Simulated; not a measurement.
# I2Sb2Se4Mn2, PBE: a self-consistent calculation at fixed positions

Program: an electronic-structure code (development build), plane waves with its own PAW datasets. The cell matches entry 2013470 of the Crystallography Open Database, at 1.050 times its volume per atom.

## Input

Lengths are in Å, energies in eV and positions fractional. Keys for the starting density, mixing and convergence are left out.

```yaml
crystal:
  lattice:
    - [0.0, 4.101776, 0.0]
    - [6.768199, -2.050888, 0.0]
    - [0.227626, 0.0, -10.267417]
  atoms:
    - { symbol: I, position: [0.36336, 0.72672, 0.9229] }
    - { symbol: I, position: [0.63664, 0.27328, 0.0771] }
    - { symbol: Sb, position: [0.29385, 0.5877, 0.31524] }
    - { symbol: Sb, position: [0.70615, 0.4123, 0.68476] }
    - { symbol: Se, position: [0.07442, 0.14884, 0.74199] }
    - { symbol: Se, position: [0.92558, 0.85116, 0.25801] }
    - { symbol: Se, position: [0.3611, 0.7222, 0.55477] }
    - { symbol: Se, position: [0.6389, 0.2778, 0.44523] }
    - { symbol: Mn, position: [0.0, 0.0, 0.5] }
    - { symbol: Mn, position: [0.0, 0.0, 0.0] }
kpoints:
  mp_grid: { grid: [5, 3, 2], shift: [0.0, 0.0, 0.5] }
magnetization:
  spin_polarized: false
scf:
  occupations: { method: fermi_dirac }
  lower_state_search: "off"
hamiltonian:
  pseudopotentials: { kind: paw }
  xc: pbe
basis:
  ecutwfc: 420
```

## Result

- Free energy: -57667.4740 eV per cell, -5766.7474 eV per atom (its zero depends on the PAW datasets)
- Energy extrapolated to zero smearing: -57667.1874 eV per cell
- Valence electrons: 158
- k-points at the start of the run: 15
- Spin: not polarised

Electrons near each atom are the smooth valence density's integral over a sphere (radii in Å: I 1.40, Sb 1.40, Se 1.40, Mn 1.40). The spheres may overlap, only waves up to 11 Å⁻¹ are summed, and the values aren't ionic charges.

| Atom | Electrons |
|---|---|
| I 1 | 15.05 |
| I 2 | 15.05 |
| Sb 3 | 12.90 |
| Sb 4 | 12.90 |
| Se 5 | 14.90 |
| Se 6 | 14.90 |
| Se 7 | 14.91 |
| Se 8 | 14.91 |
| Mn 9 | 13.95 |
| Mn 10 | 13.96 |

Long-wave Fourier components of the smooth valence density, as its integral over the cell times exp(-iG·r), in electrons:

| h k l | d, Å | Re | Im |
|---|---|---|---|
| 0 0 1 | 10.267 | -13.2 | 0.00 |
| 0 1 0 | 6.766 | 13.1 | 0.00 |
| 0 1 1 | 5.708 | 20.5 | 0.00 |
| 0 1 -1 | 5.593 | -3.46 | 0.00 |
| 0 0 2 | 5.134 | 19.2 | 0.00 |
| 0 1 2 | 4.134 | 1.24 | 0.00 |
| 0 1 -2 | 4.047 | 30.8 | 0.00 |
| 1 0 0 | 3.925 | 8.21 | 0.00 |
| 1 -1 0 | 3.925 | 8.21 | 0.00 |
| 1 0 1 | 3.675 | 9.75 | 0.00 |
| 1 -1 -1 | 3.675 | 9.75 | 0.00 |
| 1 0 -1 | 3.659 | -5.40 | 0.00 |
| 1 -1 1 | 3.659 | -5.40 | 0.00 |
| 0 0 3 | 3.422 | 12.4 | 0.00 |

This state isn't known to be the ground state.
